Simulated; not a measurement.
# Cr3Ge6, r2SCAN: a self-consistent calculation at fixed positions

Program: an electronic-structure code (development build), plane waves with its own PAW datasets. The cell is a known structure type with other elements put in, then strained and with its atoms displaced. It was generated, and needn't be a real material.

## Input

Lengths are in Å, energies in eV and positions fractional. Keys for the starting density, mixing and convergence are left out.

```yaml
crystal:
  lattice:
    - [4.754698, 0.059044, -0.053184]
    - [-2.326215, 3.950923, 0.037249]
    - [-0.07645, 0.017688, 6.595632]
  atoms:
    - { symbol: Cr, position: [0.524786, 0.552399, 0.17023] }
    - { symbol: Cr, position: [0.984793, 0.524642, 0.829675] }
    - { symbol: Cr, position: [0.51634, 0.013559, 0.509255] }
    - { symbol: Ge, position: [0.168354, 0.340909, 0.498757] }
    - { symbol: Ge, position: [0.825546, 0.166972, 0.147552] }
    - { symbol: Ge, position: [0.659723, 0.856768, 0.837426] }
    - { symbol: Ge, position: [0.813935, 0.690434, 0.499753] }
    - { symbol: Ge, position: [0.16505, 0.810652, 0.171076] }
    - { symbol: Ge, position: [0.329784, 0.162791, 0.83137] }
kpoints:
  mp_grid: { grid: [4, 5, 3], shift: [0.0, 0.0, 0.5] }
magnetization:
  spin_polarized: false
scf:
  occupations: { method: cold, width: 0.0541 }
  lower_state_search: "off"
hamiltonian:
  pseudopotentials: { kind: paw }
  xc: r2scan
basis:
  ecutwfc: 500
```

## Result

- Free energy: -35962.6123 eV per cell, -3995.8458 eV per atom (its zero depends on the PAW datasets)
- Energy extrapolated to zero smearing: -35962.6123 eV per cell
- Valence electrons: 126
- k-points at the start of the run: 31
- Spin: not polarised

Electrons near each atom are the smooth valence density's integral over a sphere (radii in Å: Cr 1.40, Ge 1.40). The spheres may overlap, only waves up to 11 Å⁻¹ are summed, and the values aren't ionic charges.

| Atom | Electrons |
|---|---|
| Cr 1 | 13.66 |
| Cr 2 | 13.65 |
| Cr 3 | 13.62 |
| Ge 4 | 13.24 |
| Ge 5 | 13.33 |
| Ge 6 | 13.43 |
| Ge 7 | 13.34 |
| Ge 8 | 13.26 |
| Ge 9 | 13.28 |

Long-wave Fourier components of the smooth valence density, as its integral over the cell times exp(-iG·r), in electrons:

| h k l | d, Å | Re | Im |
|---|---|---|---|
| 0 0 1 | 6.594 | 0.62 | 1.22 |
| 1 0 0 | 4.127 | -1.69 | 4.50 |
| 1 -1 0 | 4.036 | -1.35 | 2.82 |
| 0 1 0 | 3.979 | 1.97 | 5.27 |
| 1 0 -1 | 3.525 | 0.68 | 1.42 |
| 1 -1 -1 | 3.477 | -7.16 | 0.33 |
| 1 0 1 | 3.472 | 1.50 | 0.74 |
| 0 1 1 | 3.416 | 4.27 | 4.34 |
| 1 -1 1 | 3.408 | -0.99 | -1.15 |
| 0 1 -1 | 3.398 | -2.91 | -1.56 |
| 0 0 2 | 3.297 | 1.14 | -1.54 |
| 1 0 -2 | 2.597 | -1.59 | 3.07 |
| 1 -1 -2 | 2.582 | -0.64 | 1.43 |
| 1 0 2 | 2.555 | 2.01 | 2.39 |

This state isn't known to be the ground state.
